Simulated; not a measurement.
# N2C4O2H10, a composed functional: a self-consistent calculation at fixed positions

Program: an electronic-structure code (development build), plane waves with its own PAW datasets. The system is an isolated atom, molecule or cluster in a periodic box.

## Input

Lengths are in Å, energies in eV and positions fractional. Keys for the starting density, mixing and convergence are left out.

```yaml
crystal:
  lattice:
    - [15.660232, 0.0, 0.0]
    - [0.0, 15.656119, 0.0]
    - [0.0, 0.0, 15.546044]
  atoms:
    - { symbol: "N", position: [0.620028468, 0.498231277, 0.540997358] }
    - { symbol: "N", position: [0.611407498, 0.411361557, 0.559977274] }
    - { symbol: C, position: [0.532308474, 0.525984353, 0.517968462] }
    - { symbol: C, position: [0.484531594, 0.445337965, 0.501010164] }
    - { symbol: C, position: [0.414682282, 0.429531018, 0.570180309] }
    - { symbol: O, position: [0.494805065, 0.576586012, 0.584166989] }
    - { symbol: O, position: [0.546365431, 0.377108345, 0.510033854] }
    - { symbol: C, position: [0.446858366, 0.443618666, 0.413151748] }
    - { symbol: H, position: [0.634533513, 0.528857373, 0.596676199] }
    - { symbol: H, position: [0.592188306, 0.405224969, 0.620944015] }
    - { symbol: H, position: [0.535003292, 0.564530223, 0.460168977] }
    - { symbol: H, position: [0.44238136, 0.43668925, 0.631849093] }
    - { symbol: H, position: [0.365466487, 0.475318334, 0.56081031] }
    - { symbol: H, position: [0.389638235, 0.365562494, 0.56223821] }
    - { symbol: H, position: [0.51052043, 0.634437506, 0.5722915] }
    - { symbol: H, position: [0.388471511, 0.477370922, 0.41180298] }
    - { symbol: H, position: [0.491988834, 0.472408264, 0.368150907] }
    - { symbol: H, position: [0.433337682, 0.377215636, 0.39459919] }
kpoints:
  mp_grid: { grid: [1, 1, 1], shift: [0.0, 0.0, 0.0] }
magnetization:
  spin_polarized: false
scf:
  occupations: { method: fermi_dirac, width: 0.0127 }
  lower_state_search: "off"
hamiltonian:
  pseudopotentials: { kind: paw }
  xc: { exchange: r2scan, correlation: pbesol }
basis:
  ecutwfc: 500
```

## Result

- Free energy: -3080.6230 eV per cell, -171.1457 eV per atom (its zero depends on the PAW datasets)
- Energy extrapolated to zero smearing: -3080.6230 eV per cell
- Valence electrons: 48
- k-points at the start of the run: 1
- Spin: not polarised

Electrons near each atom are the smooth valence density's integral over a sphere (radii in Å: N 1.02, C 1.06, O 0.95, H 0.66). The spheres may overlap, only waves up to 11 Å⁻¹ are summed, and the values aren't ionic charges.

| Atom | Electrons |
|---|---|
| N 1 | 5.60 |
| N 2 | 5.70 |
| C 3 | 4.95 |
| C 4 | 4.90 |
| C 5 | 4.71 |
| O 6 | 6.02 |
| O 7 | 5.99 |
| C 8 | 4.75 |
| H 9 | 0.98 |
| H 10 | 1.04 |
| H 11 | 0.92 |
| H 12 | 0.93 |
| H 13 | 0.92 |
| H 14 | 0.89 |
| H 15 | 1.09 |
| H 16 | 0.93 |
| H 17 | 0.89 |
| H 18 | 0.87 |

Long-wave Fourier components of the smooth valence density, as its integral over the cell times exp(-iG·r), in electrons:

| h k l | d, Å | Re | Im |
|---|---|---|---|
| 1 0 0 | 15.660 | -42.1 | 4.02 |
| 0 1 0 | 15.656 | -41.9 | -9.46 |
| 0 0 1 | 15.546 | -43.2 | 7.53 |
| 1 1 0 | 11.072 | 37.1 | 4.32 |
| 1 -1 0 | 11.072 | 36.1 | -11.3 |
| 1 0 1 | 11.033 | 35.5 | -10.4 |
| 1 0 -1 | 11.033 | 40.2 | 1.98 |
| 0 1 1 | 11.031 | 37.5 | 2.28 |
| 0 1 -1 | 11.031 | 37.8 | 15.2 |
| 1 1 1 | 9.018 | -30.8 | 2.27 |
| 1 1 -1 | 9.018 | -36.2 | -9.47 |
| 1 -1 1 | 9.018 | -30.7 | 15.5 |
| 1 -1 -1 | 9.018 | -33.9 | 6.29 |
| 2 0 0 | 7.830 | 27.5 | -5.36 |

This state isn't known to be the ground state.
